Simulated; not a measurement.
# F6CaN, Hartree-Fock: a self-consistent calculation at fixed positions

Program: an electronic-structure code (development build), plane waves with its own PAW datasets. The cell is a known structure type with other elements put in, at an estimated volume. It was generated, and needn't be a real material.

## Input

Lengths are in Å, energies in eV and positions fractional. Keys for the starting density, mixing and convergence are left out.

```yaml
crystal:
  lattice:
    - [0.0, 3.950456, 3.950456]
    - [3.950456, 0.0, 3.950456]
    - [3.950456, 3.950456, 0.0]
  atoms:
    - { symbol: F, position: [0.75, 0.25, 0.25] }
    - { symbol: F, position: [0.25, 0.75, 0.25] }
    - { symbol: F, position: [0.25, 0.75, 0.75] }
    - { symbol: F, position: [0.75, 0.25, 0.75] }
    - { symbol: F, position: [0.25, 0.25, 0.75] }
    - { symbol: F, position: [0.75, 0.75, 0.25] }
    - { symbol: Ca, position: [0.5, 0.5, 0.5] }
    - { symbol: "N", position: [0.0, 0.0, 0.0] }
kpoints:
  mp_grid: { grid: [2, 2, 2], shift: [0, 0, 0] }
magnetization:
  spin_polarized: false
scf:
  occupations: { method: fermi_dirac }
hamiltonian:
  pseudopotentials: { kind: paw }
  xc: hf
basis:
  ecutwfc: 420
```

## Result

The hybrid ran on the mesh above. Its free energy and density were then corrected to a 4×4×4 mesh, by adding the change that a PBE run showed between the two meshes.

- Free energy: -6952.2107 eV per cell, -869.0263 eV per atom (its zero depends on the PAW datasets)
- Valence electrons: 57
- k-points at the start of the run: 3
- Spin: not polarised

Electrons near each atom are the smooth valence density's integral over a sphere (radii in Å: F 0.96, Ca 1.40, N 1.02). The spheres may overlap, only waves up to 11 Å⁻¹ are summed, and the values aren't ionic charges.

| Atom | Electrons |
|---|---|
| F 1 | 6.66 |
| F 2 | 6.66 |
| F 3 | 6.66 |
| F 4 | 6.66 |
| F 5 | 6.66 |
| F 6 | 6.66 |
| Ca 7 | 9.56 |
| N 8 | 3.54 |

Long-wave Fourier components of the smooth valence density, as its integral over the cell times exp(-iG·r), in electrons:

| h k l | d, Å | Re | Im |
|---|---|---|---|
| 0 0 1 | 4.562 | -3.74 | 0.00 |
| 0 1 0 | 4.562 | -3.74 | 0.00 |
| 1 0 0 | 4.562 | -3.74 | 0.00 |
| 1 1 1 | 4.562 | -3.74 | 0.00 |
| 0 1 1 | 3.950 | 22.2 | 0.00 |
| 1 0 1 | 3.950 | 22.2 | 0.00 |
| 1 1 0 | 3.950 | 22.2 | 0.00 |
| 1 2 1 | 2.793 | -2.84 | 0.00 |
| 2 1 1 | 2.793 | -2.84 | 0.00 |
| 0 1 -1 | 2.793 | -2.84 | 0.00 |
| 1 0 -1 | 2.793 | -2.84 | 0.00 |
| 1 1 2 | 2.793 | -2.84 | 0.00 |
| 1 -1 0 | 2.793 | -2.84 | 0.00 |
| 0 1 2 | 2.382 | -2.50 | 0.00 |

This state isn't known to be the ground state.
